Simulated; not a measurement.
# La4H8, a composed functional: a self-consistent calculation at fixed positions

Program: an electronic-structure code (development build), plane waves with its own PAW datasets. The cell is a known structure type with other elements put in, at an estimated volume, with no exact symmetry. It was generated, and needn't be a real material.

## Input

Lengths are in Å, energies in eV and positions fractional. Keys for the starting density, mixing and convergence are left out.

```yaml
crystal:
  lattice:
    - [6.42789983, 0.02648525, -0.02770057]
    - [0.01605908, 3.89349313, -0.02291645]
    - [-0.0318024, -0.04339008, 7.35023753]
  atoms:
    - { symbol: La, position: [0.294017, 0.172256, 0.901089] }
    - { symbol: La, position: [0.254308, 0.779713, 0.404844] }
    - { symbol: La, position: [0.794908, 0.257835, 0.614578] }
    - { symbol: La, position: [0.779755, 0.739122, 0.091147] }
    - { symbol: H, position: [0.620482, 0.234048, 0.904163] }
    - { symbol: H, position: [0.862908, 0.702272, 0.438895] }
    - { symbol: H, position: [0.123986, 0.244038, 0.573583] }
    - { symbol: H, position: [0.36095, 0.740411, 0.094091] }
    - { symbol: H, position: [0.080947, 0.258846, 0.127057] }
    - { symbol: H, position: [0.464521, 0.792896, 0.647234] }
    - { symbol: H, position: [0.551567, 0.294381, 0.293285] }
    - { symbol: H, position: [0.932506, 0.766311, 0.859973] }
kpoints:
  mp_grid: { grid: [3, 5, 3], shift: [0.5, 0.0, 0.0] }
magnetization:
  spin_polarized: false
scf:
  occupations: { method: fermi_dirac }
  lower_state_search: "off"
hamiltonian:
  pseudopotentials: { kind: paw }
  xc: { exchange: r2scan, correlation: pbe }
basis:
  ecutwfc: 500
```

## Result

- Free energy: -25189.8042 eV per cell, -2099.1504 eV per atom (its zero depends on the PAW datasets)
- Energy extrapolated to zero smearing: -25189.6939 eV per cell
- Valence electrons: 52
- k-points at the start of the run: 23
- Spin: not polarised

Electrons near each atom are the smooth valence density's integral over a sphere (radii in Å: La 1.40, H 0.66). The spheres may overlap, only waves up to 11 Å⁻¹ are summed, and the values aren't ionic charges.

| Atom | Electrons |
|---|---|
| La 1 | 8.23 |
| La 2 | 8.17 |
| La 3 | 8.19 |
| La 4 | 8.21 |
| H 5 | 0.70 |
| H 6 | 0.67 |
| H 7 | 0.70 |
| H 8 | 0.67 |
| H 9 | 0.64 |
| H 10 | 0.64 |
| H 11 | 0.59 |
| H 12 | 0.69 |

Long-wave Fourier components of the smooth valence density, as its integral over the cell times exp(-iG·r), in electrons:

| h k l | d, Å | Re | Im |
|---|---|---|---|
| 0 0 1 | 7.350 | 0.99 | 1.24 |
| 1 0 0 | 6.428 | 1.29 | -0.16 |
| 1 0 -1 | 4.859 | -1.02 | 1.15 |
| 1 0 1 | 4.818 | -3.24 | 0.65 |
| 0 1 0 | 3.893 | 2.96 | 0.48 |
| 0 0 2 | 3.675 | 7.36 | -0.58 |
| 0 1 -1 | 3.457 | -8.92 | -1.58 |
| 0 1 1 | 3.424 | 11.2 | 1.58 |
| 1 1 0 | 3.342 | -0.67 | -3.24 |
| 1 -1 0 | 3.318 | -1.13 | -4.23 |
| 2 0 0 | 3.214 | -13.8 | 6.34 |
| 1 0 -2 | 3.202 | -12.0 | 2.13 |
| 1 0 2 | 3.179 | 14.1 | -3.74 |
| 1 1 -1 | 3.059 | -12.5 | 2.27 |

This state isn't known to be the ground state.
